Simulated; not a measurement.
# Cu2Ge2Ce2, PBE with spin-orbit coupling: a self-consistent calculation at fixed positions

Program: an electronic-structure code (development build), plane waves with its own PAW datasets. The cell matches entry 1528231 of the Crystallography Open Database, at 0.989 times its volume per atom.

## Input

Lengths are in Å, energies in eV and positions fractional. Keys for the starting density, mixing and convergence are left out.

```yaml
crystal:
  lattice:
    - [4.29486802, 0.0, 0.0]
    - [-2.14743401, 3.71946928, 0.0]
    - [0.0, 0.0, 7.90331431]
  atoms:
    - { symbol: Cu, position: [0.3333, 0.6667, 0.25], spin: 1, spin_axis: [1.0, 0.0, 0.0] }
    - { symbol: Cu, position: [0.6666, 0.3333, 0.75], spin: 1, spin_axis: [1.0, 0.0, 0.0] }
    - { symbol: Ge, position: [0.3333, 0.6667, 0.75] }
    - { symbol: Ge, position: [0.6666, 0.3333, 0.25] }
    - { symbol: Ce, position: [0.0, 0.0, 0.0], spin: 1, spin_axis: [1.0, 0.0, 0.0] }
    - { symbol: Ce, position: [0.0, 0.0, 0.5], spin: 1, spin_axis: [1.0, 0.0, 0.0] }
kpoints:
  mp_grid: { grid: [5, 5, 3], shift: [0.0, 0.0, 0.5] }
magnetization:
  noncollinear: true
  spin_orbit: true
scf:
  occupations: { method: fermi_dirac, width: 0.0391 }
hamiltonian:
  pseudopotentials: { kind: paw_fr }
  xc: pbe
basis:
  ecutwfc: 420
```

## Result

- Free energy: -35007.7847 eV per cell, -5834.6308 eV per atom (its zero depends on the PAW datasets)
- Energy extrapolated to zero smearing: -35007.7516 eV per cell
- Valence electrons: 90
- k-points at the start of the run: 22
- Spin: spinor wavefunctions
- Total spin moment of the cell: about (1.6, 0.0, 0.0) μB

Electrons near each atom are the smooth valence density's integral over a sphere (radii in Å: Cu 1.40, Ge 1.40, Ce 1.40). The spheres may overlap, only waves up to 11 Å⁻¹ are summed, and the values aren't ionic charges. The spin moments are the program's own, under a smooth weight round each atom that overlaps its neighbours', so an atom can show some of a neighbour's spin and they needn't add up to the total.

| Atom | Electrons | Spin moment (x, y, z), μB |
|---|---|---|
| Cu 1 | 18.60 | 0.02, 0.00, 0.00 |
| Cu 2 | 18.60 | 0.02, 0.00, 0.00 |
| Ge 3 | 13.09 | -0.01, 0.00, 0.00 |
| Ge 4 | 13.09 | -0.01, 0.00, 0.00 |
| Ce 5 | 9.34 | 0.59, 0.00, 0.00 |
| Ce 6 | 9.34 | 0.59, 0.00, 0.00 |

Long-wave Fourier components of the smooth valence density, as its integral over the cell times exp(-iG·r), in electrons:

| h k l | d, Å | Re | Im |
|---|---|---|---|
| 0 0 2 | 3.952 | -41.2 | 0.00 |
| 0 1 0 | 3.720 | -14.3 | 0.00 |
| 1 0 0 | 3.720 | -14.3 | -0.01 |
| 1 -1 0 | 3.720 | -14.3 | -0.01 |
| 0 1 1 | 3.365 | 8.53 | 0.00 |
| 0 1 -1 | 3.365 | -8.53 | 0.00 |
| 1 0 1 | 3.365 | -8.53 | 0.00 |
| 1 0 -1 | 3.365 | 8.53 | 0.00 |
| 1 -1 1 | 3.365 | 8.53 | 0.00 |
| 1 -1 -1 | 3.365 | -8.53 | 0.00 |
| 0 1 2 | 2.708 | 30.4 | 0.00 |
| 0 1 -2 | 2.708 | 30.4 | 0.00 |
| 1 0 2 | 2.708 | 30.4 | 0.01 |
| 1 0 -2 | 2.708 | 30.4 | 0.01 |

This state isn't known to be the ground state. An open f shell has many self-consistent states, and a run often ends in a higher one.
